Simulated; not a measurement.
# Mg4Mo4N8, PBE +U: a self-consistent calculation at fixed positions

Program: an electronic-structure code (development build), plane waves with its own PAW datasets. The cell is a slab in vacuum. It was generated, and needn't be a real material.

## Input

Lengths are in Å, energies in eV and positions fractional. Keys for the starting density, mixing and convergence are left out.

```yaml
crystal:
  lattice:
    - [2.972632, 0.0, 0.0]
    - [0.028241, -10.666949, 0.0]
    - [0.0, 0.0, 21.43091603]
  atoms:
    - { symbol: Mg, position: [0.941573, 0.004104, 0.40502143], spin: 0.0 }
    - { symbol: Mg, position: [0.444492, 0.98009, 0.51856833], spin: 0.0 }
    - { symbol: Mg, position: [0.904567, 0.501539, 0.39662327], spin: 0.0 }
    - { symbol: Mg, position: [0.401308, 0.493262, 0.53165722], spin: 0.0 }
    - { symbol: Mo, position: [0.986408, 0.738947, 0.48952307], spin: 2.0 }
    - { symbol: Mo, position: [0.516235, 0.741071, 0.59271769], spin: -2.0 }
    - { symbol: Mo, position: [0.483737, 0.252028, 0.44664454], spin: 2.0 }
    - { symbol: Mo, position: [0.013795, 0.245495, 0.56727323], spin: -2.0 }
    - { symbol: "N", position: [0.952073, 0.118304, 0.48322584], spin: 0.0 }
    - { symbol: "N", position: [0.477548, 0.120368, 0.59938193], spin: 0.0 }
    - { symbol: "N", position: [0.475574, 0.644476, 0.44802669], spin: 0.0 }
    - { symbol: "N", position: [0.029141, 0.639515, 0.56094968], spin: 0.0 }
    - { symbol: "N", position: [0.922647, 0.357023, 0.48919762], spin: 0.0 }
    - { symbol: "N", position: [0.482138, 0.357145, 0.60337673], spin: 0.0 }
    - { symbol: "N", position: [0.466109, 0.857215, 0.44997458], spin: 0.0 }
    - { symbol: "N", position: [0.986869, 0.854944, 0.56558155], spin: 0.0 }
kpoints:
  mp_grid: { grid: [6, 2, 1], shift: [0.0, 0.0, 0.0] }
magnetization:
  spin_polarized: true
scf:
  occupations: { method: fermi_dirac }
hamiltonian:
  pseudopotentials: { kind: paw }
  xc: pbe
  hubbard: { projectors: atomic, sites: [{ species: Mo, l: d, u_eff: 3.37 }] }
efield:
  axis: 3
  dipole_correction: true
  amplitude: -0.278
basis:
  ecutwfc: 420
```

## Result

- Free energy: -30574.4589 eV per cell, -1910.9037 eV per atom (its zero depends on the PAW datasets)
- Energy extrapolated to zero smearing: -30574.3557 eV per cell
- Valence electrons: 136
- k-points at the start of the run: 8
- Spin: collinear
- Total spin moment of the cell: about 2.8 μB

Electrons near each atom are the smooth valence density's integral over a sphere (radii in Å: Mg 1.40, Mo 1.40, N 1.02). The spheres may overlap, only waves up to 11 Å⁻¹ are summed, and the values aren't ionic charges. The spin moments are the program's own, from other spheres that don't overlap.

| Atom | Electrons | Spin moment, μB |
|---|---|---|
| Mg 1 | 9.07 | 0.00 |
| Mg 2 | 9.64 | 0.00 |
| Mg 3 | 8.85 | 0.01 |
| Mg 4 | 9.45 | 0.01 |
| Mo 5 | 13.74 | 0.01 |
| Mo 6 | 13.46 | -0.01 |
| Mo 7 | 12.87 | 0.81 |
| Mo 8 | 13.11 | -0.11 |
| N 9 | 4.88 | -0.01 |
| N 10 | 4.64 | 0.48 |
| N 11 | 4.91 | 0.01 |
| N 12 | 5.29 | 0.01 |
| N 13 | 5.01 | 0.02 |
| N 14 | 4.76 | 0.26 |
| N 15 | 4.88 | 0.00 |
| N 16 | 5.07 | 0.01 |

Long-wave Fourier components of the smooth valence density, as its integral over the cell times exp(-iG·r), in electrons:

| h k l | d, Å | Re | Im |
|---|---|---|---|
| 0 0 1 | 21.431 | -123 | 5.28 |
| 0 0 2 | 10.716 | 88.9 | -8.71 |
| 0 1 0 | 10.667 | -0.50 | 1.39 |
| 0 1 1 | 9.549 | -2.16 | -2.05 |
| 0 1 -1 | 9.549 | 2.27 | -1.30 |
| 0 1 2 | 7.560 | 4.77 | 3.52 |
| 0 1 -2 | 7.560 | -2.77 | 1.25 |
| 0 0 3 | 7.144 | -45.9 | 9.28 |
| 0 1 3 | 5.936 | -6.31 | -5.54 |
| 0 1 -3 | 5.936 | 2.37 | -0.84 |
| 0 0 4 | 5.358 | 7.92 | -7.19 |
| 0 2 0 | 5.333 | -16.0 | -1.06 |
| 0 2 1 | 5.176 | 15.1 | -13.0 |
| 0 2 -1 | 5.176 | 15.4 | 14.6 |

This state isn't known to be the ground state.
